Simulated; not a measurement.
# Cu4S6Sn2, PBE with spin-orbit coupling: a self-consistent calculation at fixed positions

Program: an electronic-structure code (development build), plane waves with its own PAW datasets. The cell matches entry 1526187 of the Crystallography Open Database, at 0.992 times its volume per atom.

## Input

Lengths are in Å, energies in eV and positions fractional. Keys for the starting density, mixing and convergence are left out.

```yaml
crystal:
  lattice:
    - [6.635828, 0.0, 0.0]
    - [3.317914, -5.753611, 0.0]
    - [2.207049, 0.0, -6.270742]
  atoms:
    - { symbol: Cu, position: [0.243, 0.4874, 0.5016] }
    - { symbol: Cu, position: [0.7304, 0.5126, 0.0016] }
    - { symbol: Cu, position: [0.3872, 0.175, 0.0181] }
    - { symbol: Cu, position: [0.5622, 0.825, 0.5181] }
    - { symbol: S, position: [0.7767, 0.1556, 0.8877] }
    - { symbol: S, position: [0.9323, 0.8444, 0.3877] }
    - { symbol: S, position: [0.5968, 0.5242, 0.3821] }
    - { symbol: S, position: [0.121, 0.4758, 0.8821] }
    - { symbol: S, position: [0.4684, 0.819, 0.8815] }
    - { symbol: S, position: [0.2874, 0.181, 0.3815] }
    - { symbol: Sn, position: [0.0898, 0.8204, 0.0] }
    - { symbol: Sn, position: [0.9102, 0.1796, 0.5] }
kpoints:
  mp_grid: { grid: [4, 3, 3], shift: [0.0, 0.5, 0.5] }
magnetization:
  noncollinear: true
  spin_orbit: true
scf:
  occupations: { method: cold, width: 0.0905 }
hamiltonian:
  pseudopotentials: { kind: paw_fr }
  xc: pbe
basis:
  ecutwfc: 420
```

## Result

- Free energy: -43970.7096 eV per cell, -3664.2258 eV per atom (its zero depends on the PAW datasets)
- Energy extrapolated to zero smearing: -43970.7096 eV per cell
- Valence electrons: 140
- k-points at the start of the run: 19
- Spin: spinor wavefunctions, with every site's spin moment under 0.01 μB

Electrons near each atom are the smooth valence density's integral over a sphere (radii in Å: Cu 1.40, S 1.32, Sn 1.40). The spheres may overlap, only waves up to 11 Å⁻¹ are summed, and the values aren't ionic charges.

| Atom | Electrons |
|---|---|
| Cu 1 | 18.73 |
| Cu 2 | 18.73 |
| Cu 3 | 18.73 |
| Cu 4 | 18.73 |
| S 5 | 5.46 |
| S 6 | 5.46 |
| S 7 | 5.47 |
| S 8 | 5.47 |
| S 9 | 5.54 |
| S 10 | 5.54 |
| Sn 11 | 12.44 |
| Sn 12 | 12.44 |

Long-wave Fourier components of the smooth valence density, as its integral over the cell times exp(-iG·r), in electrons:

| h k l | d, Å | Re | Im |
|---|---|---|---|
| 0 1 0 | 5.754 | -9.25 | 0.00 |
| 1 0 0 | 5.499 | -12.5 | -4.36 |
| 1 1 0 | 5.499 | -12.5 | -4.36 |
| 1 0 1 | 4.904 | -1.71 | 5.01 |
| 1 1 1 | 4.904 | 1.71 | -5.01 |
| 0 1 1 | 4.239 | -3.15 | -8.59 |
| 0 1 -1 | 4.239 | 3.15 | -8.59 |
| 1 0 -1 | 3.641 | 1.72 | 5.55 |
| 1 1 -1 | 3.641 | -1.72 | -5.55 |
| 1 2 0 | 3.271 | 5.66 | 2.78 |
| 1 -1 0 | 3.271 | 5.66 | 2.78 |
| 1 0 2 | 3.147 | -12.4 | 1.36 |
| 1 1 2 | 3.147 | -12.4 | 1.36 |
| 0 0 2 | 3.135 | 77.3 | 9.55 |

This state isn't known to be the ground state.
